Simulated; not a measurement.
# K4Ni2P4, a composed functional: a self-consistent calculation at fixed positions

Program: an electronic-structure code (development build), plane waves with its own PAW datasets. The cell is strained, with displaced atoms. It was generated, and needn't be a real material.

## Input

Lengths are in Å, energies in eV and positions fractional. Keys for the starting density, mixing and convergence are left out.

```yaml
crystal:
  lattice:
    - [6.326296, 0.043924, 0.015421]
    - [3.116532, -6.678853, -0.027771]
    - [-0.013536, -0.029346, -5.738013]
  atoms:
    - { symbol: K, position: [0.778188, 0.435144, 0.766151] }
    - { symbol: K, position: [0.228554, 0.557749, 0.250434] }
    - { symbol: K, position: [0.396201, 0.18661, 0.723235] }
    - { symbol: K, position: [0.604377, 0.811944, 0.23976] }
    - { symbol: Ni, position: [0.984638, 0.010801, 0.976682] }
    - { symbol: Ni, position: [0.0247, 0.96979, 0.485364] }
    - { symbol: P, position: [0.285803, 0.799041, 0.76181] }
    - { symbol: P, position: [0.760061, 0.191699, 0.245664] }
    - { symbol: P, position: [0.060714, 0.211815, 0.217103] }
    - { symbol: P, position: [0.926442, 0.783843, 0.729263] }
kpoints:
  mp_grid: { grid: [2, 2, 2], shift: [0, 0, 0] }
magnetization:
  spin_polarized: false
scf:
  occupations: { method: fermi_dirac }
hamiltonian:
  pseudopotentials: { kind: paw }
  xc:
    exchange: pbe
    correlation: pbe
    exx: { coeff: 0.34, omega: 0.301 }
basis:
  ecutwfc: 420
```

## Result

The hybrid ran on the mesh above. Its free energy and density were then corrected to a 3×3×3 mesh, by adding the change that a PBE run showed between the two meshes.

- Free energy: -20860.0495 eV per cell, -2086.0049 eV per atom (its zero depends on the PAW datasets)
- Valence electrons: 92
- k-points at the start of the run: 8
- Spin: not polarised

Electrons near each atom are the smooth valence density's integral over a sphere (radii in Å: K 1.40, Ni 1.38, P 1.39). The spheres may overlap, only waves up to 11 Å⁻¹ are summed, and the values aren't ionic charges.

| Atom | Electrons |
|---|---|
| K 1 | 7.88 |
| K 2 | 7.86 |
| K 3 | 7.84 |
| K 4 | 7.83 |
| Ni 5 | 18.08 |
| Ni 6 | 17.98 |
| P 7 | 4.63 |
| P 8 | 5.08 |
| P 9 | 4.94 |
| P 10 | 4.61 |

Long-wave Fourier components of the smooth valence density, as its integral over the cell times exp(-iG·r), in electrons:

| h k l | d, Å | Re | Im |
|---|---|---|---|
| 0 1 0 | 6.700 | 29.9 | 1.92 |
| 1 0 0 | 5.751 | 30.0 | -0.62 |
| 0 0 1 | 5.738 | 0.56 | 0.85 |
| 1 1 0 | 5.690 | 29.3 | 0.14 |
| 0 1 1 | 4.381 | 4.55 | -3.03 |
| 0 1 -1 | 4.336 | -5.70 | -4.54 |
| 1 0 -1 | 4.080 | 2.73 | 4.61 |
| 1 0 1 | 4.044 | -1.12 | 5.07 |
| 1 1 1 | 4.041 | 3.68 | -2.21 |
| 1 1 -1 | 4.040 | -1.92 | -2.79 |
| 1 -1 0 | 3.673 | 23.7 | -1.35 |
| 1 2 0 | 3.625 | 22.4 | 1.88 |
| 0 2 0 | 3.350 | 20.2 | 3.29 |
| 2 1 0 | 3.163 | 44.1 | 0.18 |

This state isn't known to be the ground state.
